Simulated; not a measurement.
# Cu4Si2Mg2S8, PBE: a self-consistent calculation at fixed positions

Program: an electronic-structure code (development build), plane waves with its own PAW datasets. The cell is strained, with displaced atoms. It was generated, and needn't be a real material.

## Input

Lengths are in Å, energies in eV and positions fractional. Keys for the starting density, mixing and convergence are left out.

```yaml
crystal:
  lattice:
    - [7.600236, 0.152097, 0.185995]
    - [0.129673, 6.394554, 0.0708]
    - [0.151959, 0.067846, 6.548326]
  atoms:
    - { symbol: Cu, position: [0.250184, 0.153023, 0.475891] }
    - { symbol: Cu, position: [0.232858, 0.842473, 0.011579] }
    - { symbol: Cu, position: [0.743041, 0.176972, 0.501353] }
    - { symbol: Cu, position: [0.752905, 0.812432, 0.985195] }
    - { symbol: Si, position: [0.011859, 0.342597, 0.027771] }
    - { symbol: Si, position: [0.490911, 0.66796, 0.490831] }
    - { symbol: Mg, position: [0.008696, 0.651407, 0.496424] }
    - { symbol: Mg, position: [0.502129, 0.348262, 0.994048] }
    - { symbol: S, position: [0.227517, 0.153718, 0.125821] }
    - { symbol: S, position: [0.261067, 0.842585, 0.638552] }
    - { symbol: S, position: [0.7734, 0.16437, 0.101138] }
    - { symbol: S, position: [0.733725, 0.835626, 0.623274] }
    - { symbol: S, position: [0.980137, 0.323861, 0.660203] }
    - { symbol: S, position: [0.490128, 0.698549, 0.16918] }
    - { symbol: S, position: [0.98584, 0.619064, 0.108668] }
    - { symbol: S, position: [0.498289, 0.341412, 0.618429] }
kpoints:
  mp_grid: { grid: [3, 3, 3], shift: [0.0, 0.0, 0.0] }
magnetization:
  spin_polarized: false
scf:
  occupations: { method: fermi_dirac }
  lower_state_search: "off"
hamiltonian:
  pseudopotentials: { kind: paw }
  xc: pbe
basis:
  ecutwfc: 420
```

## Result

- Free energy: -38845.5646 eV per cell, -2427.8478 eV per atom (its zero depends on the PAW datasets)
- Energy extrapolated to zero smearing: -38845.5640 eV per cell
- Valence electrons: 152
- k-points at the start of the run: 14
- Spin: not polarised

Electrons near each atom are the smooth valence density's integral over a sphere (radii in Å: Cu 1.40, Si 1.40, Mg 1.40, S 1.32). The spheres may overlap, only waves up to 11 Å⁻¹ are summed, and the values aren't ionic charges.

| Atom | Electrons |
|---|---|
| Cu 1 | 18.57 |
| Cu 2 | 18.66 |
| Cu 3 | 18.63 |
| Cu 4 | 18.55 |
| Si 5 | 4.24 |
| Si 6 | 3.64 |
| Mg 7 | 9.06 |
| Mg 8 | 8.97 |
| S 9 | 5.63 |
| S 10 | 5.47 |
| S 11 | 5.43 |
| S 12 | 5.39 |
| S 13 | 5.39 |
| S 14 | 5.51 |
| S 15 | 5.77 |
| S 16 | 5.48 |

Long-wave Fourier components of the smooth valence density, as its integral over the cell times exp(-iG·r), in electrons:

| h k l | d, Å | Re | Im |
|---|---|---|---|
| 1 0 0 | 7.589 | 2.06 | 0.11 |
| 0 0 1 | 6.542 | 0.62 | -1.70 |
| 0 1 0 | 6.390 | 21.7 | 0.27 |
| 1 0 1 | 5.074 | -11.7 | 0.11 |
| 1 1 0 | 4.986 | 0.15 | 3.45 |
| 1 0 -1 | 4.844 | 0.60 | 0.88 |
| 1 -1 0 | 4.795 | -1.16 | -14.5 |
| 0 1 1 | 4.617 | -2.51 | 38.4 |
| 0 1 -1 | 4.526 | -0.29 | 40.4 |
| 1 1 1 | 4.058 | 0.16 | 0.33 |
| 1 -1 1 | 3.895 | 8.69 | -1.68 |
| 1 1 -1 | 3.880 | 8.43 | -1.19 |
| 1 -1 -1 | 3.841 | 11.3 | -1.40 |
| 2 0 0 | 3.795 | -44.5 | -3.40 |

This state isn't known to be the ground state.
